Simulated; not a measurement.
# SrAs4Rh5Mn, PBE: a self-consistent calculation at fixed positions

Program: an electronic-structure code (development build), plane waves with its own PAW datasets. The cell is a crystal's, with a point defect. It was generated, and needn't be a real material.

## Input

Lengths are in Å, energies in eV and positions fractional. Keys for the starting density, mixing and convergence are left out.

```yaml
crystal:
  lattice:
    - [7.250625, 0.009539, -0.141971]
    - [-3.617051, 6.207052, 0.036182]
    - [-0.075236, -0.021297, 3.708072]
  atoms:
    - { symbol: Sr, position: [0.99047, 0.002084, 0.989326] }
    - { symbol: As, position: [0.800878, 0.185495, 0.496327] }
    - { symbol: As, position: [0.384933, 0.187985, 0.49955] }
    - { symbol: As, position: [0.803847, 0.618532, 0.505618] }
    - { symbol: Rh, position: [0.531811, 0.454986, 0.019199] }
    - { symbol: Rh, position: [0.943229, 0.470473, 0.019053] }
    - { symbol: Rh, position: [0.534133, 0.060189, 0.002766] }
    - { symbol: As, position: [0.339226, 0.665508, 0.997756] }
    - { symbol: Rh, position: [0.200636, 0.803592, 0.488625] }
    - { symbol: Rh, position: [0.591762, 0.79001, 0.499036] }
    - { symbol: Mn, position: [0.202827, 0.407472, 0.50074] }
kpoints:
  mp_grid: { grid: [3, 3, 5], shift: [0.5, 0.0, 0.0] }
magnetization:
  spin_polarized: false
scf:
  occupations: { method: fermi_dirac }
  lower_state_search: "off"
hamiltonian:
  pseudopotentials: { kind: paw }
  xc: pbe
basis:
  ecutwfc: 420
```

## Result

- Free energy: -58887.0209 eV per cell, -5353.3655 eV per atom (its zero depends on the PAW datasets)
- Energy extrapolated to zero smearing: -58886.8983 eV per cell
- Valence electrons: 170
- k-points at the start of the run: 23
- Spin: not polarised

Electrons near each atom are the smooth valence density's integral over a sphere (radii in Å: Sr 1.40, As 1.40, Rh 1.40, Mn 1.40). The spheres may overlap, only waves up to 11 Å⁻¹ are summed, and the values aren't ionic charges.

| Atom | Electrons |
|---|---|
| Sr 1 | 8.27 |
| As 2 | 14.49 |
| As 3 | 14.53 |
| As 4 | 14.50 |
| Rh 5 | 16.51 |
| Rh 6 | 16.45 |
| Rh 7 | 16.55 |
| As 8 | 14.81 |
| Rh 9 | 16.53 |
| Rh 10 | 16.62 |
| Mn 11 | 14.72 |

Long-wave Fourier components of the smooth valence density, as its integral over the cell times exp(-iG·r), in electrons:

| h k l | d, Å | Re | Im |
|---|---|---|---|
| 1 0 0 | 6.266 | -20.0 | -2.07 |
| 1 -1 0 | 6.253 | -18.3 | 2.63 |
| 0 1 0 | 6.212 | -16.2 | 4.65 |
| 0 0 1 | 3.706 | -16.3 | -3.47 |
| 2 -1 0 | 3.623 | -7.51 | 1.02 |
| 1 1 0 | 3.599 | -6.04 | 0.91 |
| 1 -2 0 | 3.592 | -6.24 | -0.55 |
| 1 0 -1 | 3.247 | -8.30 | 1.73 |
| 1 -1 -1 | 3.229 | -8.54 | -2.71 |
| 0 1 -1 | 3.198 | -9.04 | -5.87 |
| 0 1 1 | 3.167 | -9.91 | -1.78 |
| 1 -1 1 | 3.149 | -10.5 | 0.42 |
| 1 0 1 | 3.135 | -8.07 | 2.47 |
| 2 0 0 | 3.133 | 0.60 | 8.38 |

This state isn't known to be the ground state.
